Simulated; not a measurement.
# Ni2Ga4Nd2, PBE +U: a self-consistent calculation at fixed positions

Program: an electronic-structure code (development build), plane waves with its own PAW datasets. The cell matches entry 1523732 of the Crystallography Open Database, at 1.035 times its volume per atom.

## Input

Lengths are in Å, energies in eV and positions fractional. Keys for the starting density, mixing and convergence are left out.

```yaml
crystal:
  lattice:
    - [2.11993941, 8.88230339, 0.0]
    - [2.11993941, -8.88230339, 0.0]
    - [0.0, 0.0, -4.18020495]
  atoms:
    - { symbol: Ni, position: [0.416, 0.584, 0.5] }
    - { symbol: Ni, position: [0.584, 0.416, 0.5] }
    - { symbol: Ga, position: [0.0, 0.0, 0.5] }
    - { symbol: Nd, position: [0.136, 0.864, 0.0] }
    - { symbol: Nd, position: [0.864, 0.136, 0.0] }
    - { symbol: Ga, position: [0.288, 0.712, 0.5] }
    - { symbol: Ga, position: [0.712, 0.288, 0.5] }
    - { symbol: Ga, position: [0.5, 0.5, 0.0] }
kpoints:
  mp_grid: { grid: [5, 5, 4], shift: [0.5, 0.5, 0.5] }
magnetization:
  spin_polarized: true
scf:
  occupations: { method: fermi_dirac }
hamiltonian:
  pseudopotentials: { kind: paw }
  xc: pbe
  hubbard:
    projectors: all-electron-ortho-atomic
    sites:
      - { species: Nd, l: f, u: 7.57, j: 0.65 }
      - { species: Ni, l: d, u: 5.66, j: 0.94 }
basis:
  ecutwfc: 420
```

## Result

- Free energy: -41474.0536 eV per cell, -5184.2567 eV per atom (its zero depends on the PAW datasets)
- Energy extrapolated to zero smearing: -41473.9712 eV per cell
- Valence electrons: 116
- k-points at the start of the run: 50 (the crystal's symmetry wasn't imposed)
- Spin: collinear
- Total spin moment of the cell: about 6.4 μB

Electrons near each atom are the smooth valence density's integral over a sphere (radii in Å: Ni 1.38, Ga 1.40, Nd 1.40). The spheres may overlap, only waves up to 11 Å⁻¹ are summed, and the values aren't ionic charges. The spin moments are the program's own, from other spheres that don't overlap.

| Atom | Electrons | Spin moment, μB |
|---|---|---|
| Ni 1 | 17.84 | 0.00 |
| Ni 2 | 17.84 | 0.00 |
| Ga 3 | 12.15 | 0.00 |
| Nd 4 | 11.42 | 3.05 |
| Nd 5 | 11.42 | 3.05 |
| Ga 6 | 12.25 | 0.00 |
| Ga 7 | 12.25 | 0.00 |
| Ga 8 | 12.14 | 0.00 |

Long-wave Fourier components of the smooth valence density, as its integral over the cell times exp(-iG·r), in electrons:

| h k l | d, Å | Re | Im |
|---|---|---|---|
| 1 -1 0 | 8.882 | 16.4 | 0.00 |
| 2 -2 0 | 4.441 | -0.48 | 0.00 |
| 0 0 1 | 4.180 | -34.2 | 0.00 |
| 0 1 0 | 4.124 | -20.0 | 0.00 |
| 1 0 0 | 4.124 | -20.0 | 0.00 |
| 1 -1 1 | 3.782 | 0.98 | 0.00 |
| 1 -1 -1 | 3.782 | 0.98 | 0.00 |
| 1 -2 0 | 3.447 | 0.59 | 0.00 |
| 2 -1 0 | 3.447 | 0.59 | 0.00 |
| 2 -2 1 | 3.044 | -8.94 | 0.00 |
| 2 -2 -1 | 3.044 | -8.94 | 0.00 |
| 3 -3 0 | 2.961 | -6.74 | 0.00 |
| 0 1 1 | 2.936 | 17.9 | 0.00 |
| 0 1 -1 | 2.936 | 17.9 | 0.00 |

This state isn't known to be the ground state. An open f shell has many self-consistent states, and a run often ends in a higher one.
